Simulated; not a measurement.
# HgLu, PBE: a self-consistent calculation at fixed positions

Program: an electronic-structure code (development build), plane waves with its own PAW datasets. The cell matches entry 1523433 of the Crystallography Open Database, at 1.017 times its volume per atom.

## Input

Lengths are in Å, energies in eV and positions fractional. Keys for the starting density, mixing and convergence are left out.

```yaml
crystal:
  lattice:
    - [3.627775, 0.0, 0.0]
    - [0.0, 3.627775, 0.0]
    - [0.0, 0.0, 3.627775]
  atoms:
    - { symbol: Hg, position: [0.0, 0.0, 0.0] }
    - { symbol: Lu, position: [0.5, 0.5, 0.5] }
kpoints:
  mp_grid: { grid: [5, 5, 5], shift: [0.0, 0.0, 0.0] }
magnetization:
  spin_polarized: false
scf:
  occupations: { method: fermi_dirac }
  lower_state_search: "off"
hamiltonian:
  pseudopotentials: { kind: paw }
  xc: pbe
basis:
  ecutwfc: 420
```

## Result

- Free energy: -28546.7233 eV per cell, -14273.3617 eV per atom (its zero depends on the PAW datasets)
- Energy extrapolated to zero smearing: -28546.6856 eV per cell
- Valence electrons: 45
- k-points at the start of the run: 10
- Spin: not polarised

Electrons near each atom are the smooth valence density's integral over a sphere (radii in Å: Hg 1.40, Lu 1.40). The spheres may overlap, only waves up to 11 Å⁻¹ are summed, and the values aren't ionic charges.

| Atom | Electrons |
|---|---|
| Hg 1 | 18.74 |
| Lu 2 | 22.79 |

Long-wave Fourier components of the smooth valence density, as its integral over the cell times exp(-iG·r), in electrons:

| h k l | d, Å | Re | Im |
|---|---|---|---|
| 0 0 1 | 3.628 | -4.54 | 0.00 |
| 0 1 0 | 3.628 | -4.54 | 0.00 |
| 1 0 0 | 3.628 | -4.54 | 0.00 |
| 0 1 1 | 2.565 | 26.2 | 0.00 |
| 0 1 -1 | 2.565 | 26.2 | 0.00 |
| 1 0 1 | 2.565 | 26.2 | 0.00 |
| 1 0 -1 | 2.565 | 26.2 | 0.00 |
| 1 1 0 | 2.565 | 26.2 | 0.00 |
| 1 -1 0 | 2.565 | 26.2 | 0.00 |
| 1 1 1 | 2.095 | -4.97 | 0.00 |
| 1 1 -1 | 2.095 | -4.97 | 0.00 |
| 1 -1 1 | 2.095 | -4.97 | 0.00 |
| 1 -1 -1 | 2.095 | -4.97 | 0.00 |
| 0 0 2 | 1.814 | 17.8 | 0.00 |

This state isn't known to be the ground state.
